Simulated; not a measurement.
# RbClO4ErAu5, a composed functional +U: a self-consistent calculation at fixed positions

Program: an electronic-structure code (development build), plane waves with its own PAW datasets. The cell is a stack of two films. It was generated, and needn't be a real material.

## Input

Lengths are in Å, energies in eV and positions fractional. Keys for the starting density, mixing and convergence are left out.

```yaml
crystal:
  lattice:
    - [5.208888, 0.119192, -0.064553]
    - [2.707668, 4.765509, -0.077681]
    - [-0.111244, -0.090348, 8.922848]
  atoms:
    - { symbol: Rb, position: [0.755363, 0.018629, 0.342511] }
    - { symbol: Cl, position: [0.145866, 0.307646, 0.097921] }
    - { symbol: O, position: [0.298592, 0.500236, 0.167015] }
    - { symbol: O, position: [0.30349, 0.000146, 0.150438] }
    - { symbol: O, position: [0.779118, 0.503216, 0.160677] }
    - { symbol: O, position: [0.45897, 0.648103, 0.403376] }
    - { symbol: Er, position: [0.909658, 0.120779, 0.776872] }
    - { symbol: Au, position: [0.413599, 0.600819, 0.614274] }
    - { symbol: Au, position: [0.430537, 0.067854, 0.607432] }
    - { symbol: Au, position: [0.914538, 0.624306, 0.613661] }
    - { symbol: Au, position: [0.587008, 0.760643, 0.833573] }
    - { symbol: Au, position: [0.263825, 0.413362, 0.877396] }
kpoints:
  mp_grid: { grid: [4, 4, 2], shift: [0.0, 0.5, 0.5] }
magnetization:
  spin_polarized: false
scf:
  occupations: { method: fermi_dirac, width: 0.0125 }
hamiltonian:
  pseudopotentials: { kind: paw }
  xc: { exchange: r2scan, correlation: pbe }
  hubbard:
    projectors: all-electron-ortho-atomic
    sites: [{ species: Er, l: f, u_eff: 2.7 }]
basis:
  ecutwfc: 500
```

## Result

- Free energy: -84524.5940 eV per cell, -7043.7162 eV per atom (its zero depends on the PAW datasets)
- Energy extrapolated to zero smearing: -84524.5934 eV per cell
- Valence electrons: 157
- k-points at the start of the run: 16
- Spin: not polarised

Electrons near each atom are the smooth valence density's integral over a sphere (radii in Å: Rb 1.40, Cl 1.28, O 0.95, Er 1.40, Au 1.40). The spheres may overlap, only waves up to 11 Å⁻¹ are summed, and the values aren't ionic charges.

| Atom | Electrons |
|---|---|
| Rb 1 | 7.51 |
| Cl 2 | 7.64 |
| O 3 | 5.55 |
| O 4 | 5.76 |
| O 5 | 5.51 |
| O 6 | 5.52 |
| Er 7 | 20.06 |
| Au 8 | 18.38 |
| Au 9 | 18.19 |
| Au 10 | 18.25 |
| Au 11 | 18.18 |
| Au 12 | 17.99 |

Eigenvalues of the Hubbard occupation matrices (for one spin):

- Er 7 4f: 0.00 0.97 0.98 0.98 1.00 1.00 1.00

Long-wave Fourier components of the smooth valence density, as its integral over the cell times exp(-iG·r), in electrons:

| h k l | d, Å | Re | Im |
|---|---|---|---|
| 0 0 1 | 8.920 | -10.4 | 54.4 |
| 0 1 0 | 4.702 | -12.6 | 7.78 |
| 1 1 0 | 4.641 | -13.7 | -3.75 |
| 1 0 0 | 4.470 | -17.4 | -7.93 |
| 0 0 2 | 4.460 | -22.2 | -18.6 |
| 0 1 -1 | 4.192 | 0.39 | -17.0 |
| 1 1 -1 | 4.170 | -4.23 | 0.39 |
| 0 1 1 | 4.127 | -9.02 | -15.1 |
| 1 1 1 | 4.066 | -1.66 | -6.94 |
| 1 0 -1 | 4.015 | 13.8 | -5.16 |
| 1 0 1 | 3.977 | 6.71 | -9.97 |
| 0 1 -2 | 3.267 | -15.8 | -2.83 |
| 1 1 -2 | 3.267 | -7.24 | -7.11 |
| 0 1 2 | 3.205 | -7.52 | 12.7 |

This state isn't known to be the ground state.
